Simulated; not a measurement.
# Tb2O4, PBE +U: a self-consistent calculation at fixed positions

Program: an electronic-structure code (development build), plane waves with its own PAW datasets. The cell is a known structure type with other elements put in, at an estimated volume. It was generated, and needn't be a real material.

## Input

Lengths are in Å, energies in eV and positions fractional. Keys for the starting density, mixing and convergence are left out.

```yaml
crystal:
  lattice:
    - [2.53051478, 2.53051478, 0.0]
    - [-2.53051478, 2.53051478, 0.0]
    - [0.0, 0.0, 5.06102957]
  symmetry: { detect: false, time_reversal: true }
  atoms:
    - { symbol: Tb, position: [0.0, 0.0, 0.0], spin: 7.0 }
    - { symbol: Tb, position: [0.5, 0.5, 0.5], spin: -7.0 }
    - { symbol: O, position: [0.5, 0.0, 0.25] }
    - { symbol: O, position: [0.0, 0.5, 0.75] }
    - { symbol: O, position: [0.5, 0.0, 0.75] }
    - { symbol: O, position: [0.0, 0.5, 0.25] }
kpoints:
  mp_grid: { grid: [5, 5, 4], shift: [0.0, 0.0, 0.0] }
magnetization:
  spin_polarized: true
scf:
  occupations: { method: fermi_dirac, width: 0.0434 }
  lower_state_search: "off"
hamiltonian:
  pseudopotentials: { kind: paw }
  xc: pbe
  hubbard:
    projectors: all-electron-ortho-atomic
    sites: [{ l: f, u_eff: 7.14, site: 0 }, { l: f, u_eff: 7.14, site: 1 }]
basis:
  ecutwfc: 420
```

## Result

- Free energy: -22160.5311 eV per cell, -3693.4219 eV per atom (its zero depends on the PAW datasets)
- Energy extrapolated to zero smearing: -22160.5310 eV per cell
- Valence electrons: 62
- k-points at the start of the run: 51
- Spin: collinear
- Total spin moment of the cell: about 0.0 μB

Electrons near each atom are the smooth valence density's integral over a sphere (radii in Å: Tb 1.40, O 0.95). The spheres may overlap, only waves up to 11 Å⁻¹ are summed, and the values aren't ionic charges. The spin moments are the program's own, from other spheres that don't overlap.

| Atom | Electrons | Spin moment, μB |
|---|---|---|
| Tb 1 | 17.15 | 6.48 |
| Tb 2 | 17.15 | -6.48 |
| O 3 | 5.82 | 0.00 |
| O 4 | 5.82 | 0.00 |
| O 5 | 5.82 | 0.00 |
| O 6 | 5.82 | 0.00 |

Long-wave Fourier components of the smooth valence density, as its integral over the cell times exp(-iG·r), in electrons:

| h k l | d, Å | Re | Im |
|---|---|---|---|
| 0 1 1 | 2.922 | 22.3 | 0.00 |
| 0 1 -1 | 2.922 | 22.3 | 0.00 |
| 1 0 1 | 2.922 | 22.3 | 0.00 |
| 1 0 -1 | 2.922 | 22.3 | 0.00 |
| 0 0 2 | 2.530 | 3.44 | 0.00 |
| 1 1 0 | 2.530 | 3.45 | 0.00 |
| 1 -1 0 | 2.530 | 3.45 | 0.00 |
| 1 1 2 | 1.789 | 22.8 | 0.00 |
| 1 1 -2 | 1.789 | 22.8 | 0.00 |
| 1 -1 2 | 1.789 | 22.8 | 0.00 |
| 1 -1 -2 | 1.789 | 22.8 | 0.00 |
| 0 2 0 | 1.789 | 22.8 | 0.00 |
| 2 0 0 | 1.789 | 22.8 | 0.00 |
| 0 1 3 | 1.526 | 9.20 | 0.00 |

This state isn't known to be the ground state. An open f shell has many self-consistent states, and a run often ends in a higher one.
